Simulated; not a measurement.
# Cs2NaVCl6, PBEsol: a self-consistent calculation at fixed positions

Program: an electronic-structure code (development build), plane waves with its own PAW datasets. The cell is a slab in vacuum. It was generated, and needn't be a real material.

## Input

Lengths are in Å, energies in eV and positions fractional. Keys for the starting density, mixing and convergence are left out.

```yaml
crystal:
  lattice:
    - [7.368991, 0.0, 0.0]
    - [-3.684462, 6.381746, 0.0]
    - [0.0, 0.0, 21.46542967]
  atoms:
    - { symbol: Cs, position: [0.524077, 0.45834, 0.59622838] }
    - { symbol: Cs, position: [0.865477, 0.114599, 0.46820017] }
    - { symbol: Na, position: [0.563738, 0.444936, 0.39598555] }
    - { symbol: V, position: [0.174058, 0.761172, 0.54553165] }
    - { symbol: Cl, position: [0.347512, 0.654271, 0.46933353] }
    - { symbol: Cl, position: [0.880935, 0.627098, 0.47557179] }
    - { symbol: Cl, position: [0.05357, 0.942228, 0.60162738] }
    - { symbol: Cl, position: [0.521825, 0.922825, 0.59859712] }
    - { symbol: Cl, position: [0.086442, 0.493492, 0.60401445] }
    - { symbol: Cl, position: [0.364094, 0.113379, 0.47063825] }
kpoints:
  mp_grid: { grid: [3, 3, 1], shift: [0.0, 0.0, 0.0] }
magnetization:
  spin_polarized: false
scf:
  occupations: { method: fermi_dirac }
  lower_state_search: "off"
hamiltonian:
  pseudopotentials: { kind: paw }
  xc: pbesol
efield:
  axis: 3
  dipole_correction: true
basis:
  ecutwfc: 420
```

## Result

- Free energy: -21911.8199 eV per cell, -2191.1820 eV per atom (its zero depends on the PAW datasets)
- Energy extrapolated to zero smearing: -21911.6276 eV per cell
- Valence electrons: 82
- k-points at the start of the run: 5
- Spin: not polarised

Electrons near each atom are the smooth valence density's integral over a sphere (radii in Å: Cs 1.40, Na 1.40, V 1.40, Cl 1.28). The spheres may overlap, only waves up to 11 Å⁻¹ are summed, and the values aren't ionic charges.

| Atom | Electrons |
|---|---|
| Cs 1 | 6.68 |
| Cs 2 | 6.67 |
| Na 3 | 8.18 |
| V 4 | 12.24 |
| Cl 5 | 6.20 |
| Cl 6 | 6.23 |
| Cl 7 | 6.21 |
| Cl 8 | 6.17 |
| Cl 9 | 6.26 |
| Cl 10 | 6.18 |

Long-wave Fourier components of the smooth valence density, as the integral over the cell of the density times exp(-iG·r), in electrons:

| h k l | d, Å | Re | Im |
|---|---|---|---|
| 0 0 1 | 21.465 | -72.4 | 10.3 |
| 0 0 2 | 10.733 | 47.9 | -15.1 |
| 0 0 3 | 7.155 | -19.0 | 12.2 |
| 1 0 0 | 6.382 | -2.57 | -10.9 |
| 0 1 0 | 6.382 | -6.10 | 12.7 |
| 1 -1 0 | 6.382 | -5.46 | -10.9 |
| 1 0 1 | 6.117 | 7.66 | 15.3 |
| 1 0 -1 | 6.117 | -5.23 | 5.18 |
| 0 1 1 | 6.117 | -2.13 | -8.62 |
| 0 1 -1 | 6.117 | 11.0 | -15.6 |
| 1 -1 1 | 6.117 | 4.59 | 4.11 |
| 1 -1 -1 | 6.117 | 7.69 | 15.2 |
| 1 0 2 | 5.485 | -8.57 | -16.7 |
| 1 0 -2 | 5.485 | 12.9 | -0.34 |

This state isn't known to be the ground state.
